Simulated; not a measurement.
# Cl4TlCs2, r2SCAN: a self-consistent calculation at fixed positions

Program: an electronic-structure code (development build), plane waves with its own PAW datasets. The cell is a known structure type with other elements put in, at an estimated volume. It was generated, and needn't be a real material.

## Input

Lengths are in Å, energies in eV and positions fractional. Keys for the starting density, mixing and convergence are left out.

```yaml
crystal:
  lattice:
    - [0.0, 5.552337, 0.0]
    - [5.552337, 0.0, 0.0]
    - [2.776168, 2.776168, -8.808024]
  atoms:
    - { symbol: Cl, position: [0.1586, 0.1586, 0.6828] }
    - { symbol: Cl, position: [0.8414, 0.8414, 0.3172] }
    - { symbol: Tl, position: [0.0, 0.0, 0.0] }
    - { symbol: Cs, position: [0.3554, 0.3554, 0.2892] }
    - { symbol: Cs, position: [0.6446, 0.6446, 0.7108] }
    - { symbol: Cl, position: [0.0, 0.5, 0.0] }
    - { symbol: Cl, position: [0.5, 0.0, 0.0] }
kpoints:
  mp_grid: { grid: [4, 4, 2], shift: [0.5, 0.5, 0.0] }
magnetization:
  spin_polarized: false
scf:
  occupations: { method: fermi_dirac, width: 0.0312 }
  lower_state_search: "off"
hamiltonian:
  pseudopotentials: { kind: paw }
  xc: r2scan
basis:
  ecutwfc: 500
```

## Result

- Free energy: -27176.5418 eV per cell, -3882.3631 eV per atom (its zero depends on the PAW datasets)
- Energy extrapolated to zero smearing: -27176.5310 eV per cell
- Valence electrons: 59
- k-points at the start of the run: 12
- Spin: not polarised

Electrons near each atom are the smooth valence density's integral over a sphere (radii in Å: Cl 1.28, Tl 1.40, Cs 1.40). The spheres may overlap, only waves up to 11 Å⁻¹ are summed, and the values aren't ionic charges.

| Atom | Electrons |
|---|---|
| Cl 1 | 6.18 |
| Cl 2 | 6.18 |
| Tl 3 | 11.13 |
| Cs 4 | 6.67 |
| Cs 5 | 6.67 |
| Cl 6 | 6.19 |
| Cl 7 | 6.19 |

Long-wave Fourier components of the smooth valence density, as its integral over the cell times exp(-iG·r), in electrons:

| h k l | d, Å | Re | Im |
|---|---|---|---|
| 0 0 1 | 8.808 | 15.8 | 0.00 |
| 0 1 0 | 5.295 | 9.07 | 0.00 |
| 0 1 1 | 5.295 | 9.07 | 0.00 |
| 1 0 0 | 5.295 | 9.07 | 0.00 |
| 1 0 1 | 5.295 | 9.07 | 0.00 |
| 0 0 2 | 4.404 | 3.54 | 0.00 |
| 0 1 2 | 4.034 | 7.66 | 0.00 |
| 0 1 -1 | 4.034 | 7.66 | 0.00 |
| 1 0 2 | 4.034 | 7.66 | 0.00 |
| 1 0 -1 | 4.034 | 7.66 | 0.00 |
| 1 1 1 | 3.926 | 17.9 | 0.00 |
| 1 -1 0 | 3.926 | 17.9 | 0.00 |
| 1 1 0 | 3.586 | -6.28 | 0.00 |
| 1 1 2 | 3.586 | -6.28 | 0.00 |

This state isn't known to be the ground state.
